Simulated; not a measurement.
# Ni, r2SCAN: a self-consistent calculation at fixed positions

Program: an electronic-structure code (development build), plane waves with its own PAW datasets. The system is an isolated atom, molecule or cluster in a periodic box.

## Input

Lengths are in Å, energies in eV and positions fractional. Keys for the starting density, mixing and convergence are left out.

```yaml
crystal:
  lattice:
    - [8.595047, 0.0, 0.0]
    - [0.0, 8.595047, 0.0]
    - [0.0, 0.0, 8.595047]
  atoms:
    - { symbol: Ni, position: [0.5, 0.5, 0.5], spin: 2.0 }
kpoints:
  mp_grid: { grid: [1, 1, 1], shift: [0.0, 0.0, 0.0] }
magnetization:
  spin_polarized: true
scf:
  occupations: { method: fermi_dirac }
hamiltonian:
  pseudopotentials: { kind: paw }
  xc: r2scan
basis:
  ecutwfc: 500
```

## Result

- Free energy: -5840.6564 eV per cell, -5840.6564 eV per atom (its zero depends on the PAW datasets)
- Energy extrapolated to zero smearing: -5840.6435 eV per cell
- Valence electrons: 18
- k-points at the start of the run: 1 (the crystal's symmetry wasn't imposed)
- Spin: collinear
- Total spin moment of the cell: about 2.0 μB

Electrons near each atom are the smooth valence density's integral over a sphere (radii in Å: Ni 1.38). The spheres may overlap, only waves up to 11 Å⁻¹ are summed, and the values aren't ionic charges. The spin moments are the program's own, from other spheres that don't overlap.

| Atom | Electrons | Spin moment, μB |
|---|---|---|
| Ni 1 | 16.70 | 2.00 |

Long-wave Fourier components of the smooth valence density, as its integral over the cell times exp(-iG·r), in electrons:

| h k l | d, Å | Re | Im |
|---|---|---|---|
| 0 0 1 | 8.595 | -17.2 | 0.00 |
| 0 1 0 | 8.595 | -17.2 | 0.00 |
| 1 0 0 | 8.595 | -17.2 | 0.00 |
| 0 1 1 | 6.078 | 16.6 | 0.00 |
| 0 1 -1 | 6.078 | 16.4 | 0.00 |
| 1 0 1 | 6.078 | 16.5 | 0.00 |
| 1 0 -1 | 6.078 | 16.5 | 0.00 |
| 1 1 0 | 6.078 | 16.5 | 0.00 |
| 1 -1 0 | 6.078 | 16.5 | 0.00 |
| 1 1 1 | 4.962 | -16.0 | 0.00 |
| 1 1 -1 | 4.962 | -15.8 | 0.00 |
| 1 -1 1 | 4.962 | -15.8 | 0.00 |
| 1 -1 -1 | 4.962 | -15.9 | 0.00 |
| 0 0 2 | 4.298 | 15.3 | 0.00 |

This state isn't known to be the ground state.
